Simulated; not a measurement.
# Hg2La2Cs2Se6, r2SCAN: a self-consistent calculation at fixed positions

Program: an electronic-structure code (development build), plane waves with its own PAW datasets. The cell is a known structure type with other elements put in, then strained and with its atoms displaced. It was generated, and needn't be a real material.

## Input

Lengths are in Å, energies in eV and positions fractional. Keys for the starting density, mixing and convergence are left out.

```yaml
crystal:
  lattice:
    - [4.265066, 0.002296, 0.013548]
    - [2.128273, -7.972797, -0.020609]
    - [-0.035199, -0.038336, -11.073504]
  atoms:
    - { symbol: Hg, position: [0.524575, 0.067436, 0.736886] }
    - { symbol: Hg, position: [0.614399, 0.904318, 0.289046] }
    - { symbol: La, position: [0.008003, 0.987676, 0.992923] }
    - { symbol: La, position: [0.942929, 0.003478, 0.499667] }
    - { symbol: Cs, position: [0.806372, 0.511546, 0.74461] }
    - { symbol: Cs, position: [0.227532, 0.445443, 0.264878] }
    - { symbol: Se, position: [0.328003, 0.248812, 0.936102] }
    - { symbol: Se, position: [0.602557, 0.746664, 0.472496] }
    - { symbol: Se, position: [0.622901, 0.780113, 0.042315] }
    - { symbol: Se, position: [0.381822, 0.235274, 0.605741] }
    - { symbol: Se, position: [0.068342, 0.859313, 0.764731] }
    - { symbol: Se, position: [0.016159, 0.118088, 0.251815] }
kpoints:
  mp_grid: { grid: [5, 3, 2], shift: [0.0, 0.5, 0.5] }
magnetization:
  spin_polarized: false
scf:
  occupations: { method: cold, width: 0.0111 }
  lower_state_search: "off"
hamiltonian:
  pseudopotentials: { kind: paw }
  xc: r2scan
basis:
  ecutwfc: 500
```

## Result

- Free energy: -84437.9109 eV per cell, -7036.4926 eV per atom (its zero depends on the PAW datasets)
- Energy extrapolated to zero smearing: -84437.9109 eV per cell
- Valence electrons: 176
- k-points at the start of the run: 15
- Spin: not polarised

Electrons near each atom are the smooth valence density's integral over a sphere (radii in Å: Hg 1.40, La 1.40, Cs 1.40, Se 1.40). The spheres may overlap, only waves up to 11 Å⁻¹ are summed, and the values aren't ionic charges.

| Atom | Electrons |
|---|---|
| Hg 1 | 19.28 |
| Hg 2 | 18.69 |
| La 3 | 8.31 |
| La 4 | 8.24 |
| Cs 5 | 6.71 |
| Cs 6 | 6.70 |
| Se 7 | 15.10 |
| Se 8 | 15.19 |
| Se 9 | 15.16 |
| Se 10 | 16.08 |
| Se 11 | 15.24 |
| Se 12 | 15.13 |

Long-wave Fourier components of the smooth valence density, as its integral over the cell times exp(-iG·r), in electrons:

| h k l | d, Å | Re | Im |
|---|---|---|---|
| 0 0 1 | 11.073 | -4.11 | 9.87 |
| 0 1 0 | 7.974 | 60.8 | 2.66 |
| 0 1 1 | 6.492 | 12.8 | -1.74 |
| 0 1 -1 | 6.450 | -15.5 | -2.69 |
| 0 0 2 | 5.537 | -17.8 | 3.71 |
| 0 1 2 | 4.562 | -26.1 | 13.7 |
| 0 1 -2 | 4.533 | -10.6 | 7.36 |
| 1 0 0 | 4.121 | -23.1 | 3.94 |
| 1 1 0 | 4.119 | -39.4 | 5.09 |
| 0 2 0 | 3.987 | -16.2 | 7.15 |
| 1 0 -1 | 3.873 | -7.64 | 0.02 |
| 1 1 -1 | 3.866 | 24.9 | 0.20 |
| 1 1 1 | 3.855 | -23.9 | -1.51 |
| 1 0 1 | 3.853 | 23.8 | -15.1 |

This state isn't known to be the ground state.
